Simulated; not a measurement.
# LiBa2AsO6, HSE06: a self-consistent calculation at fixed positions

Program: an electronic-structure code (development build), plane waves with its own PAW datasets. The cell is a known structure type with other elements put in, at an estimated volume. It was generated, and needn't be a real material.

## Input

Lengths are in Å, energies in eV and positions fractional. Keys for the starting density, mixing and convergence are left out.

```yaml
crystal:
  lattice:
    - [0.0, 4.167355, 4.167355]
    - [4.167355, 0.0, 4.167355]
    - [4.167355, 4.167355, 0.0]
  atoms:
    - { symbol: Li, position: [0.5, 0.5, 0.5] }
    - { symbol: Ba, position: [0.25, 0.25, 0.25] }
    - { symbol: Ba, position: [0.75, 0.75, 0.75] }
    - { symbol: As, position: [0.0, 0.0, 0.0] }
    - { symbol: O, position: [0.767, 0.233, 0.233] }
    - { symbol: O, position: [0.233, 0.767, 0.233] }
    - { symbol: O, position: [0.233, 0.767, 0.767] }
    - { symbol: O, position: [0.767, 0.233, 0.767] }
    - { symbol: O, position: [0.233, 0.233, 0.767] }
    - { symbol: O, position: [0.767, 0.767, 0.233] }
kpoints:
  mp_grid: { grid: [2, 2, 2], shift: [0, 0, 0] }
magnetization:
  spin_polarized: false
scf:
  occupations: { method: gaussian, width: 0.0502 }
hamiltonian:
  pseudopotentials: { kind: paw }
  xc: hse06
total_charge: 2
basis:
  ecutwfc: 420
```

## Result

The hybrid ran on the mesh above. Its free energy and density were then corrected to a 4×4×4 mesh, by adding the change that a PBE run showed between the two meshes.

- Free energy: -20386.1796 eV per cell, -2038.6180 eV per atom (its zero depends on the PAW datasets)
- Valence electrons: 72
- k-points at the start of the run: 3
- Spin: not polarised

Electrons near each atom are the smooth valence density's integral over a sphere (radii in Å: Li 1.40, Ba 1.40, As 1.40, O 0.95). The spheres may overlap, only waves up to 11 Å⁻¹ are summed, and the values aren't ionic charges.

| Atom | Electrons |
|---|---|
| Li 1 | 2.72 |
| Ba 2 | 7.25 |
| Ba 3 | 7.25 |
| As 4 | 14.93 |
| O 5 | 5.44 |
| O 6 | 5.44 |
| O 7 | 5.44 |
| O 8 | 5.44 |
| O 9 | 5.44 |
| O 10 | 5.44 |

Long-wave Fourier components of the smooth valence density, as its integral over the cell times exp(-iG·r), in electrons:

| h k l | d, Å | Re | Im |
|---|---|---|---|
| 0 0 1 | 4.812 | 13.3 | 0.00 |
| 0 1 0 | 4.812 | 13.3 | 0.00 |
| 1 0 0 | 4.812 | 13.3 | 0.00 |
| 1 1 1 | 4.812 | 13.3 | 0.00 |
| 0 1 1 | 4.167 | 13.3 | 0.00 |
| 1 0 1 | 4.167 | 13.3 | 0.00 |
| 1 1 0 | 4.167 | 13.3 | 0.00 |
| 0 1 -1 | 2.947 | 9.82 | 0.00 |
| 1 0 -1 | 2.947 | 9.82 | 0.00 |
| 1 1 2 | 2.947 | 9.82 | 0.00 |
| 1 2 1 | 2.947 | 9.82 | 0.00 |
| 1 -1 0 | 2.947 | 9.82 | 0.00 |
| 2 1 1 | 2.947 | 9.82 | 0.00 |
| 0 1 2 | 2.513 | 6.19 | 0.00 |

This state isn't known to be the ground state.
